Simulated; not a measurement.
# Fe3P3Nb3, PBE: a self-consistent calculation at fixed positions

Program: an electronic-structure code (development build), plane waves with its own PAW datasets. The cell is a known structure type with other elements put in, at an estimated volume. It was generated, and needn't be a real material.

## Input

Lengths are in Å, energies in eV and positions fractional. Keys for the starting density, mixing and convergence are left out.

```yaml
crystal:
  lattice:
    - [6.218593, 0.0, 0.0]
    - [-3.109296, 5.385462, 0.0]
    - [0.0, 0.0, 3.518872]
  atoms:
    - { symbol: Fe, position: [0.2557, 0.0, 0.0] }
    - { symbol: Fe, position: [0.7443, 0.7443, 0.0] }
    - { symbol: Fe, position: [0.0, 0.2557, 0.0] }
    - { symbol: P, position: [0.3333, 0.6667, 0.0] }
    - { symbol: P, position: [0.6667, 0.3333, 0.0] }
    - { symbol: P, position: [0.0, 0.0, 0.5] }
    - { symbol: Nb, position: [0.59, 0.0, 0.5] }
    - { symbol: Nb, position: [0.41, 0.41, 0.5] }
    - { symbol: Nb, position: [0.0, 0.59, 0.5] }
kpoints:
  mp_grid: { grid: [4, 4, 5], shift: [0.0, 0.0, 0.5] }
magnetization:
  spin_polarized: false
scf:
  occupations: { method: fermi_dirac, width: 0.0502 }
  lower_state_search: "off"
hamiltonian:
  pseudopotentials: { kind: paw }
  xc: pbe
basis:
  ecutwfc: 420
```

## Result

- Free energy: -29372.4591 eV per cell, -3263.6066 eV per atom (its zero depends on the PAW datasets)
- Energy extrapolated to zero smearing: -29372.4196 eV per cell
- Valence electrons: 102
- k-points at the start of the run: 21
- Spin: not polarised

Electrons near each atom are the smooth valence density's integral over a sphere (radii in Å: Fe 1.40, P 1.39, Nb 1.40). The spheres may overlap, only waves up to 11 Å⁻¹ are summed, and the values aren't ionic charges.

| Atom | Electrons |
|---|---|
| Fe 1 | 16.27 |
| Fe 2 | 16.27 |
| Fe 3 | 16.27 |
| P 4 | 5.31 |
| P 5 | 5.31 |
| P 6 | 5.28 |
| Nb 7 | 11.54 |
| Nb 8 | 11.54 |
| Nb 9 | 11.54 |

Long-wave Fourier components of the smooth valence density, as the integral over the cell of the density times exp(-iG·r), in electrons:

| h k l | d, Å | Re | Im |
|---|---|---|---|
| 0 1 0 | 5.386 | 6.12 | 0.00 |
| 1 0 0 | 5.386 | 6.12 | 0.00 |
| 1 -1 0 | 5.386 | 6.11 | 0.00 |
| 0 0 1 | 3.519 | 15.9 | 0.00 |
| 1 1 0 | 3.109 | -15.8 | -10.4 |
| 1 -2 0 | 3.109 | -15.8 | -10.4 |
| 2 -1 0 | 3.109 | -15.8 | 10.4 |
| 0 1 1 | 2.946 | 11.7 | 0.00 |
| 0 1 -1 | 2.946 | 11.7 | 0.00 |
| 1 0 1 | 2.946 | 11.7 | 0.00 |
| 1 0 -1 | 2.946 | 11.7 | 0.00 |
| 1 -1 1 | 2.946 | 11.7 | 0.00 |
| 1 -1 -1 | 2.946 | 11.7 | 0.00 |
| 0 2 0 | 2.693 | 0.24 | 0.00 |

This state isn't known to be the ground state. Spin polarisation was switched off, and a magnetic state may lie much lower.
